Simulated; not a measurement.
# SrPb3, r2SCAN: a self-consistent calculation at fixed positions

Program: an electronic-structure code (development build), plane waves with its own PAW datasets. The cell is a crystal's, with a point defect. It was generated, and needn't be a real material.

## Input

Lengths are in Å, energies in eV and positions fractional. Keys for the starting density, mixing and convergence are left out.

```yaml
crystal:
  lattice:
    - [5.014629, 0.120025, -0.240829]
    - [0.120025, 5.034532, -0.029001]
    - [-0.240829, -0.029001, 4.987542]
  atoms:
    - { symbol: Sr, position: [0.011899, 0.988167, 0.990518] }
    - { symbol: Pb, position: [0.0413, 0.490039, 0.510873] }
    - { symbol: Pb, position: [0.489904, 0.978996, 0.495962] }
    - { symbol: Pb, position: [0.514544, 0.532399, 0.001687] }
kpoints:
  mp_grid: { grid: [4, 4, 4], shift: [0.5, 0.5, 0.0] }
magnetization:
  spin_polarized: false
scf:
  occupations: { method: fermi_dirac }
  lower_state_search: "off"
hamiltonian:
  pseudopotentials: { kind: paw }
  xc: r2scan
basis:
  ecutwfc: 500
```

## Result

- Free energy: -39319.3401 eV per cell, -9829.8350 eV per atom (its zero depends on the PAW datasets)
- Energy extrapolated to zero smearing: -39319.3196 eV per cell
- Valence electrons: 52
- k-points at the start of the run: 32
- Spin: not polarised

Electrons near each atom are the smooth valence density's integral over a sphere (radii in Å: Sr 1.40, Pb 1.40). The spheres may overlap, only waves up to 11 Å⁻¹ are summed, and the values aren't ionic charges.

| Atom | Electrons |
|---|---|
| Sr 1 | 8.05 |
| Pb 2 | 12.03 |
| Pb 3 | 12.03 |
| Pb 4 | 12.03 |

Long-wave Fourier components of the smooth valence density, as the integral over the cell of the density times exp(-iG·r), in electrons:

| h k l | d, Å | Re | Im |
|---|---|---|---|
| 0 1 0 | 5.030 | -3.64 | 3.51 |
| 1 0 0 | 4.993 | -4.08 | -3.02 |
| 0 0 1 | 4.970 | -3.73 | 0.77 |
| 1 0 -1 | 3.704 | -3.25 | 2.03 |
| 1 1 0 | 3.630 | -3.40 | -2.58 |
| 0 1 -1 | 3.550 | -3.21 | 1.97 |
| 0 1 1 | 3.521 | -3.08 | 1.17 |
| 1 -1 0 | 3.463 | -2.96 | 3.46 |
| 1 0 1 | 3.365 | -2.80 | 4.20 |
| 1 1 -1 | 3.043 | 27.0 | -2.09 |
| 1 -1 -1 | 2.926 | 25.9 | -2.54 |
| 1 1 1 | 2.831 | 24.5 | -2.17 |
| 1 -1 1 | 2.764 | 24.0 | -2.55 |
| 0 2 0 | 2.515 | 21.0 | 0.51 |

This state isn't known to be the ground state.
